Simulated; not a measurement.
# F6ZnRb2Na, PBE: a self-consistent calculation at fixed positions

Program: an electronic-structure code (development build), plane waves with its own PAW datasets. The cell is disordered. It was generated, and needn't be a real material.

## Input

Lengths are in Å, energies in eV and positions fractional. Keys for the starting density, mixing and convergence are left out.

```yaml
crystal:
  lattice:
    - [5.714935, 0.187039, -0.197048]
    - [-0.601586, 4.702892, -0.530049]
    - [-0.924575, 0.899467, 5.983402]
  atoms:
    - { symbol: F, position: [0.574162, 0.705105, 0.404468] }
    - { symbol: F, position: [0.750923, 0.781097, 0.220846] }
    - { symbol: Zn, position: [0.120396, 0.765312, 0.428345] }
    - { symbol: Rb, position: [0.793123, 0.227415, 0.474518] }
    - { symbol: Rb, position: [0.026862, 0.72855, 0.92039] }
    - { symbol: F, position: [0.662099, 0.455724, 0.071752] }
    - { symbol: F, position: [0.967985, 0.213017, 0.1013] }
    - { symbol: F, position: [0.416321, 0.344585, 0.164588] }
    - { symbol: F, position: [0.391223, 0.75715, 0.697087] }
    - { symbol: Na, position: [0.379871, 0.274576, 0.783319] }
kpoints:
  mp_grid: { grid: [3, 4, 3], shift: [0.0, 0.5, 0.5] }
magnetization:
  spin_polarized: false
scf:
  occupations: { method: methfessel_paxton, width: 0.0691 }
  lower_state_search: "off"
hamiltonian:
  pseudopotentials: { kind: paw }
  xc: pbe
basis:
  ecutwfc: 420
```

## Result

- Free energy: -16183.3700 eV per cell, -1618.3370 eV per atom (its zero depends on the PAW datasets)
- Energy extrapolated to zero smearing: -16183.3687 eV per cell
- Valence electrons: 81
- k-points at the start of the run: 18
- Spin: not polarised

Electrons near each atom are the smooth valence density's integral over a sphere (radii in Å: F 0.96, Zn 1.40, Rb 1.40, Na 1.40). The spheres may overlap, only waves up to 11 Å⁻¹ are summed, and the values aren't ionic charges.

| Atom | Electrons |
|---|---|
| F 1 | 6.62 |
| F 2 | 6.64 |
| Zn 3 | 10.98 |
| Rb 4 | 7.54 |
| Rb 5 | 7.54 |
| F 6 | 6.64 |
| F 7 | 6.64 |
| F 8 | 6.59 |
| F 9 | 6.67 |
| Na 10 | 8.26 |

Long-wave Fourier components of the smooth valence density, as its integral over the cell times exp(-iG·r), in electrons:

| h k l | d, Å | Re | Im |
|---|---|---|---|
| 0 0 1 | 6.016 | -0.30 | -11.2 |
| 1 0 0 | 5.609 | -3.09 | 1.82 |
| 0 1 0 | 4.748 | -8.60 | 8.01 |
| 1 0 -1 | 4.518 | -13.9 | 7.78 |
| 0 1 1 | 3.802 | -4.47 | -12.0 |
| 1 0 1 | 3.784 | 16.0 | -2.07 |
| 1 -1 0 | 3.779 | 6.59 | -6.82 |
| 0 1 -1 | 3.657 | -8.77 | -17.2 |
| 1 1 0 | 3.487 | 11.9 | 3.26 |
| 1 -1 -1 | 3.441 | 10.6 | 2.25 |
| 1 1 -1 | 3.127 | -3.48 | 3.48 |
| 0 0 2 | 3.008 | 0.50 | -0.43 |
| 1 -1 1 | 3.003 | 13.2 | -14.3 |
| 1 1 1 | 2.917 | -8.47 | 0.31 |

This state isn't known to be the ground state.
